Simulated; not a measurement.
# Bi2Sr2, a composed functional: a self-consistent calculation at fixed positions

Program: an electronic-structure code (development build), plane waves with its own PAW datasets. The cell is a known structure type with other elements put in, at an estimated volume. It was generated, and needn't be a real material.

## Input

Lengths are in Å, energies in eV and positions fractional. Keys for the starting density, mixing and convergence are left out.

```yaml
crystal:
  lattice:
    - [5.035169, 0.0, 0.0]
    - [2.517584, -6.135922, 0.0]
    - [0.0, 0.0, -4.663903]
  atoms:
    - { symbol: Bi, position: [0.422, 0.156, 0.75] }
    - { symbol: Bi, position: [0.578, 0.844, 0.25] }
    - { symbol: Sr, position: [0.132, 0.736, 0.75] }
    - { symbol: Sr, position: [0.868, 0.264, 0.25] }
kpoints:
  mp_grid: { grid: [4, 3, 4], shift: [0.5, 0.0, 0.5] }
magnetization:
  spin_polarized: false
scf:
  occupations: { method: fermi_dirac }
  lower_state_search: "off"
hamiltonian:
  pseudopotentials: { kind: paw }
  xc: { exchange: { b88: 0.79, slater: 0.21 }, correlation: lyp }
basis:
  ecutwfc: 420
```

## Result

- Free energy: -31710.2509 eV per cell, -7927.5627 eV per atom (its zero depends on the PAW datasets)
- Energy extrapolated to zero smearing: -31710.1948 eV per cell
- Valence electrons: 50
- k-points at the start of the run: 12
- Spin: not polarised

Electrons near each atom are the smooth valence density's integral over a sphere (radii in Å: Bi 1.40, Sr 1.40). The spheres may overlap, only waves up to 11 Å⁻¹ are summed, and the values aren't ionic charges.

| Atom | Electrons |
|---|---|
| Bi 1 | 13.01 |
| Bi 2 | 13.01 |
| Sr 3 | 8.03 |
| Sr 4 | 8.03 |

Long-wave Fourier components of the smooth valence density, as its integral over the cell times exp(-iG·r), in electrons:

| h k l | d, Å | Re | Im |
|---|---|---|---|
| 0 1 0 | 6.136 | 12.7 | 0.00 |
| 1 0 0 | 4.658 | -10.7 | 0.00 |
| 1 1 0 | 4.658 | -10.7 | 0.00 |
| 0 1 1 | 3.713 | 4.80 | 0.00 |
| 0 1 -1 | 3.713 | -4.80 | 0.00 |
| 1 0 1 | 3.296 | 15.7 | 0.00 |
| 1 0 -1 | 3.296 | -15.7 | 0.00 |
| 1 1 1 | 3.296 | -15.7 | 0.00 |
| 1 1 -1 | 3.296 | 15.7 | 0.00 |
| 1 2 0 | 3.175 | -9.43 | 0.00 |
| 1 -1 0 | 3.175 | -9.43 | 0.00 |
| 0 2 0 | 3.068 | -15.6 | 0.00 |
| 1 2 1 | 2.624 | -18.0 | 0.00 |
| 1 2 -1 | 2.624 | 18.0 | 0.00 |

This state isn't known to be the ground state.
